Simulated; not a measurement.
# Mg2CuTb, a composed functional: a self-consistent calculation at fixed positions

Program: an electronic-structure code (development build), plane waves with its own PAW datasets. The cell is a known structure type with other elements put in, then strained and with its atoms displaced. It was generated, and needn't be a real material.

## Input

Lengths are in Å, energies in eV and positions fractional. Keys for the starting density, mixing and convergence are left out.

```yaml
crystal:
  lattice:
    - [-0.063807, 3.430402, 3.380133]
    - [3.311064, -0.094926, 3.411252]
    - [3.41746, 3.567917, -0.201322]
  atoms:
    - { symbol: Mg, position: [0.243117, 0.295626, 0.256867] }
    - { symbol: Mg, position: [0.706574, 0.783217, 0.787284] }
    - { symbol: Cu, position: [0.488874, 0.515861, 0.486865] }
    - { symbol: Tb, position: [0.017369, 0.007174, 0.978045] }
kpoints:
  mp_grid: { grid: [5, 5, 4], shift: [0.0, 0.0, 0.0] }
magnetization:
  spin_polarized: false
scf:
  occupations: { method: tetrahedron }
  lower_state_search: "off"
hamiltonian:
  pseudopotentials: { kind: paw }
  xc: { exchange: { rpw86: 0.89, b88: 0.11 }, correlation: lyp }
basis:
  ecutwfc: 420
```

## Result

- Free energy: -20509.7110 eV per cell, -5127.4278 eV per atom (its zero depends on the PAW datasets)
- Valence electrons: 58
- k-points at the start of the run: 51
- Spin: not polarised

Electrons near each atom are the smooth valence density's integral over a sphere (radii in Å: Mg 1.40, Cu 1.40, Tb 1.40). The spheres may overlap, only waves up to 11 Å⁻¹ are summed, and the values aren't ionic charges.

| Atom | Electrons |
|---|---|
| Mg 1 | 9.06 |
| Mg 2 | 9.06 |
| Cu 3 | 18.34 |
| Tb 4 | 16.97 |

Long-wave Fourier components of the smooth valence density, as its integral over the cell times exp(-iG·r), in electrons:

| h k l | d, Å | Re | Im |
|---|---|---|---|
| 0 0 1 | 4.185 | -0.74 | 0.40 |
| 0 1 0 | 4.015 | -2.86 | 1.15 |
| 1 0 0 | 3.977 | -4.21 | -2.96 |
| 1 1 1 | 3.877 | -1.51 | -1.29 |
| 1 0 1 | 3.541 | 13.2 | 2.46 |
| 1 1 0 | 3.487 | 13.3 | -1.09 |
| 0 1 1 | 3.393 | 14.1 | 6.58 |
| 0 1 -1 | 2.570 | 36.2 | -5.71 |
| 1 0 -1 | 2.494 | 34.9 | 1.11 |
| 1 1 2 | 2.462 | 34.7 | -1.65 |
| 1 -1 0 | 2.438 | 34.3 | 6.61 |
| 2 1 1 | 2.407 | 34.8 | -0.50 |
| 1 2 1 | 2.375 | 33.4 | -6.94 |
| 1 0 2 | 2.180 | -4.10 | -1.27 |

A later search on this cell and these settings reached a state 1.6 meV per atom lower, so the state above isn't the ground state.
